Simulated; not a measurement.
# F4Sn, revPBE: a self-consistent calculation at fixed positions

Program: an electronic-structure code (development build), plane waves with its own PAW datasets. The cell is a known structure type with other elements put in, at an estimated volume, with no exact symmetry. It was generated, and needn't be a real material.

## Input

Lengths are in Å, energies in eV and positions fractional. Keys for the starting density, mixing and convergence are left out.

```yaml
crystal:
  lattice:
    - [-2.99521172, 2.92358737, 3.01151755]
    - [2.91788732, -2.91970821, 2.93031502]
    - [3.02815612, 2.95265363, -3.0076384]
  atoms:
    - { symbol: F, position: [0.339789, 0.331685, 0.353276] }
    - { symbol: F, position: [0.645135, 0.007701, 0.984644] }
    - { symbol: F, position: [0.97745, 0.992864, 0.630885] }
    - { symbol: F, position: [0.009968, 0.644907, 0.996098] }
    - { symbol: Sn, position: [0.995353, 0.996549, 0.985206] }
kpoints:
  mp_grid: { grid: [4, 4, 4], shift: [0.0, 0.5, 0.5] }
magnetization:
  spin_polarized: false
scf:
  occupations: { method: fermi_dirac }
  lower_state_search: "off"
hamiltonian:
  pseudopotentials: { kind: paw }
  xc: revpbe
basis:
  ecutwfc: 420
```

## Result

- Free energy: -9269.4103 eV per cell, -1853.8821 eV per atom (its zero depends on the PAW datasets)
- Energy extrapolated to zero smearing: -9269.4103 eV per cell
- Valence electrons: 42
- k-points at the start of the run: 32
- Spin: not polarised

Electrons near each atom are the smooth valence density's integral over a sphere (radii in Å: F 0.96, Sn 1.40). The spheres may overlap, only waves up to 11 Å⁻¹ are summed, and the values aren't ionic charges.

| Atom | Electrons |
|---|---|
| F 1 | 6.79 |
| F 2 | 6.76 |
| F 3 | 6.78 |
| F 4 | 6.77 |
| Sn 5 | 13.68 |

Long-wave Fourier components of the smooth valence density, as its integral over the cell times exp(-iG·r), in electrons:

| h k l | d, Å | Re | Im |
|---|---|---|---|
| 1 0 -1 | 4.258 | 15.5 | -0.48 |
| 0 0 1 | 4.202 | 14.2 | 1.27 |
| 1 0 0 | 4.181 | 15.1 | 0.44 |
| 0 1 -1 | 4.174 | 14.4 | -0.48 |
| 1 -1 0 | 4.156 | 14.0 | 0.43 |
| 0 1 0 | 4.148 | 15.4 | -0.31 |
| 1 -1 -1 | 2.972 | -5.22 | -0.04 |
| 1 1 -1 | 2.970 | -2.75 | -0.57 |
| 1 -1 1 | 2.938 | -7.04 | -0.15 |
| 1 0 -2 | 2.452 | 5.08 | 11.1 |
| 1 1 -2 | 2.446 | 5.72 | 13.4 |
| 2 0 -1 | 2.439 | 5.49 | -14.1 |
| 2 -1 -1 | 2.434 | 4.29 | -12.4 |
| 0 1 -2 | 2.426 | 4.58 | 9.96 |

This state isn't known to be the ground state.
